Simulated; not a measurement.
# AuLa3O6, r2SCAN with spin-orbit coupling: a self-consistent calculation at fixed positions

Program: an electronic-structure code (development build), plane waves with its own PAW datasets. The cell is a known structure type with other elements put in, at an estimated volume. It was generated, and needn't be a real material.

## Input

Lengths are in Å, energies in eV and positions fractional. Keys for the starting density, mixing and convergence are left out.

```yaml
crystal:
  lattice:
    - [3.635536, 0.0, 0.0]
    - [-0.08747, 5.513114, 0.0]
    - [-1.555937, -0.126201, 6.762007]
  atoms:
    - { symbol: Au, position: [0.0, 0.0, 0.0] }
    - { symbol: La, position: [0.388, 0.478, 0.2379] }
    - { symbol: La, position: [0.612, 0.522, 0.7621] }
    - { symbol: O, position: [0.162, 0.303, 0.885] }
    - { symbol: O, position: [0.838, 0.697, 0.115] }
    - { symbol: O, position: [0.484, 0.741, 0.478] }
    - { symbol: O, position: [0.516, 0.259, 0.522] }
    - { symbol: O, position: [0.13, 0.797, 0.793] }
    - { symbol: O, position: [0.87, 0.203, 0.207] }
    - { symbol: La, position: [0.0, 0.0, 0.5] }
kpoints:
  mp_grid: { grid: [5, 3, 3], shift: [0.5, 0.5, 0.0] }
magnetization:
  noncollinear: true
  spin_orbit: true
scf:
  occupations: { method: fermi_dirac, width: 0.0272 }
hamiltonian:
  pseudopotentials: { kind: paw_fr }
  xc: r2scan
basis:
  ecutwfc: 500
```

## Result

- Free energy: -35313.2113 eV per cell, -3531.3211 eV per atom (its zero depends on the PAW datasets)
- Energy extrapolated to zero smearing: -35313.2113 eV per cell
- Valence electrons: 88
- k-points at the start of the run: 23
- Spin: spinor wavefunctions, with every site's spin moment under 0.01 μB

Electrons near each atom are the smooth valence density's integral over a sphere (radii in Å: Au 1.40, La 1.40, O 0.95). The spheres may overlap, only waves up to 11 Å⁻¹ are summed, and the values aren't ionic charges.

| Atom | Electrons |
|---|---|
| Au 1 | 18.39 |
| La 2 | 8.56 |
| La 3 | 8.56 |
| O 4 | 5.77 |
| O 5 | 5.77 |
| O 6 | 5.86 |
| O 7 | 5.86 |
| O 8 | 5.82 |
| O 9 | 5.82 |
| La 10 | 8.51 |

Long-wave Fourier components of the smooth valence density, as its integral over the cell times exp(-iG·r), in electrons:

| h k l | d, Å | Re | Im |
|---|---|---|---|
| 0 0 1 | 6.762 | 9.86 | 0.00 |
| 0 1 0 | 5.512 | 7.40 | 0.00 |
| 0 1 -1 | 4.312 | 9.40 | 0.00 |
| 0 1 1 | 4.234 | 2.48 | 0.00 |
| 1 0 0 | 3.542 | 12.2 | 0.00 |
| 1 0 -1 | 3.475 | 17.0 | 0.00 |
| 0 0 2 | 3.381 | 10.2 | 0.00 |
| 1 -1 0 | 3.007 | 23.4 | 0.00 |
| 1 1 0 | 2.954 | 21.4 | 0.00 |
| 1 -1 -1 | 2.952 | 2.78 | 0.00 |
| 1 1 -1 | 2.927 | -0.25 | 0.00 |
| 0 1 -2 | 2.906 | 18.3 | 0.00 |
| 1 0 1 | 2.883 | 26.8 | 0.00 |
| 0 1 2 | 2.858 | 20.6 | 0.00 |

This state isn't known to be the ground state.
